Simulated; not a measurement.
# O2Na5SNi, r2SCAN: a self-consistent calculation at fixed positions

Program: an electronic-structure code (development build), plane waves with its own PAW datasets. The cell is disordered. It was generated, and needn't be a real material.

## Input

Lengths are in Å, energies in eV and positions fractional. Keys for the starting density, mixing and convergence are left out.

```yaml
crystal:
  lattice:
    - [5.804627, -0.270089, -0.63137]
    - [-0.241114, 5.683433, -0.577622]
    - [-0.512414, -0.646856, 5.890856]
  atoms:
    - { symbol: O, position: [0.104471, 0.083506, 0.520486] }
    - { symbol: O, position: [0.100082, 0.765836, 0.310043] }
    - { symbol: Na, position: [0.86785, 0.601845, 0.576645] }
    - { symbol: Na, position: [0.645296, 0.511269, 0.994766] }
    - { symbol: Na, position: [0.537171, 0.970952, 0.437547] }
    - { symbol: Na, position: [0.118675, 0.315169, 0.927366] }
    - { symbol: S, position: [0.461397, 0.012809, 0.889524] }
    - { symbol: Na, position: [0.333316, 0.457357, 0.466304] }
    - { symbol: Ni, position: [0.857485, 0.001176, 0.130794] }
kpoints:
  mp_grid: { grid: [3, 3, 3], shift: [0.5, 0.0, 0.5] }
magnetization:
  spin_polarized: false
scf:
  occupations: { method: fermi_dirac }
  lower_state_search: "off"
hamiltonian:
  pseudopotentials: { kind: paw }
  xc: r2scan
basis:
  ecutwfc: 500
```

## Result

- Free energy: -15327.7184 eV per cell, -1703.0798 eV per atom (its zero depends on the PAW datasets)
- Energy extrapolated to zero smearing: -15327.6200 eV per cell
- Valence electrons: 81
- k-points at the start of the run: 14
- Spin: not polarised

Electrons near each atom are the smooth valence density's integral over a sphere (radii in Å: O 0.95, Na 1.40, S 1.32, Ni 1.38). The spheres may overlap, only waves up to 11 Å⁻¹ are summed, and the values aren't ionic charges.

| Atom | Electrons |
|---|---|
| O 1 | 5.37 |
| O 2 | 5.39 |
| Na 3 | 8.21 |
| Na 4 | 8.25 |
| Na 5 | 8.24 |
| Na 6 | 8.26 |
| S 7 | 5.16 |
| Na 8 | 8.25 |
| Ni 9 | 17.12 |

Long-wave Fourier components of the smooth valence density, as its integral over the cell times exp(-iG·r), in electrons:

| h k l | d, Å | Re | Im |
|---|---|---|---|
| 1 0 0 | 5.700 | 9.30 | 6.60 |
| 0 0 1 | 5.695 | 0.27 | -10.8 |
| 0 1 0 | 5.557 | 9.68 | -0.40 |
| 1 0 -1 | 4.528 | -2.00 | 18.5 |
| 0 1 -1 | 4.513 | -1.97 | 5.67 |
| 1 -1 0 | 4.241 | 13.2 | 7.92 |
| 1 1 0 | 3.760 | -4.01 | 7.16 |
| 1 0 1 | 3.665 | 9.61 | 8.11 |
| 1 1 -1 | 3.661 | -6.79 | 11.7 |
| 0 1 1 | 3.596 | 9.99 | -21.6 |
| 1 -1 1 | 3.427 | 16.0 | 5.29 |
| 1 -1 -1 | 3.376 | 0.61 | 11.5 |
| 2 0 0 | 2.850 | 2.35 | 2.34 |
| 0 0 2 | 2.848 | 25.3 | -1.68 |

This state isn't known to be the ground state.
